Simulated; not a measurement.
# Cu2Sc2O4, r2SCAN +U: a self-consistent calculation at fixed positions

Program: an electronic-structure code (development build), plane waves with its own PAW datasets. The cell matches entry 4000156 of the Crystallography Open Database, at 1.048 times its volume per atom.

## Input

Lengths are in Å, energies in eV and positions fractional. Keys for the starting density, mixing and convergence are left out.

```yaml
crystal:
  lattice:
    - [3.26518523, 0.0, 0.0]
    - [-1.63259261, 2.82773817, 0.0]
    - [0.0, 0.0, 11.56486637]
  atoms:
    - { symbol: Cu, position: [0.3333, 0.6667, 0.25] }
    - { symbol: Cu, position: [0.6666, 0.3333, 0.75] }
    - { symbol: Sc, position: [0.0, 0.0, 0.5] }
    - { symbol: Sc, position: [0.0, 0.0, 0.0] }
    - { symbol: O, position: [0.3333, 0.6667, 0.08928] }
    - { symbol: O, position: [0.6666, 0.3333, 0.58928] }
    - { symbol: O, position: [0.3333, 0.6667, 0.41072] }
    - { symbol: O, position: [0.6667, 0.3334, 0.91072] }
kpoints:
  mp_grid: { grid: [6, 6, 2], shift: [0.0, 0.0, 0.0] }
magnetization:
  spin_polarized: false
scf:
  occupations: { method: methfessel_paxton, width: 0.2179 }
hamiltonian:
  pseudopotentials: { kind: paw }
  xc: r2scan
  hubbard: { projectors: atomic, sites: [{ species: Cu, l: d, u_eff: 2.81 }] }
basis:
  ecutwfc: 500
```

## Result

- Free energy: -19827.6793 eV per cell, -2478.4599 eV per atom (its zero depends on the PAW datasets)
- Energy extrapolated to zero smearing: -19827.6793 eV per cell
- Valence electrons: 84
- k-points at the start of the run: 40
- Spin: not polarised

Electrons near each atom are the smooth valence density's integral over a sphere (radii in Å: Cu 1.40, Sc 1.40, O 0.95). The spheres may overlap, only waves up to 11 Å⁻¹ are summed, and the values aren't ionic charges.

| Atom | Electrons |
|---|---|
| Cu 1 | 18.88 |
| Cu 2 | 18.88 |
| Sc 3 | 9.80 |
| Sc 4 | 9.80 |
| O 5 | 5.77 |
| O 6 | 5.77 |
| O 7 | 5.77 |
| O 8 | 5.77 |

Eigenvalues of the Hubbard occupation matrices (for one spin):

- Cu 1 3d: 0.91 1.00 1.00 1.00 1.00
- Cu 2 3d: 0.91 1.00 1.00 1.00 1.00

Long-wave Fourier components of the smooth valence density, as its integral over the cell times exp(-iG·r), in electrons:

| h k l | d, Å | Re | Im |
|---|---|---|---|
| 0 0 2 | 5.782 | -7.09 | 0.00 |
| 0 0 4 | 2.891 | 30.0 | 0.00 |
| 0 1 0 | 2.828 | -11.0 | 0.00 |
| 1 0 0 | 2.828 | -11.0 | -0.01 |
| 1 -1 0 | 2.828 | -11.0 | -0.01 |
| 0 1 1 | 2.747 | 32.0 | 0.00 |
| 0 1 -1 | 2.747 | -32.0 | 0.00 |
| 1 0 1 | 2.747 | -32.0 | -0.01 |
| 1 0 -1 | 2.747 | 32.0 | 0.01 |
| 1 -1 1 | 2.747 | 32.0 | 0.01 |
| 1 -1 -1 | 2.747 | -32.0 | -0.01 |
| 0 1 2 | 2.540 | 20.7 | 0.00 |
| 0 1 -2 | 2.540 | 20.7 | 0.00 |
| 1 0 2 | 2.540 | 20.7 | 0.01 |

This state isn't known to be the ground state.
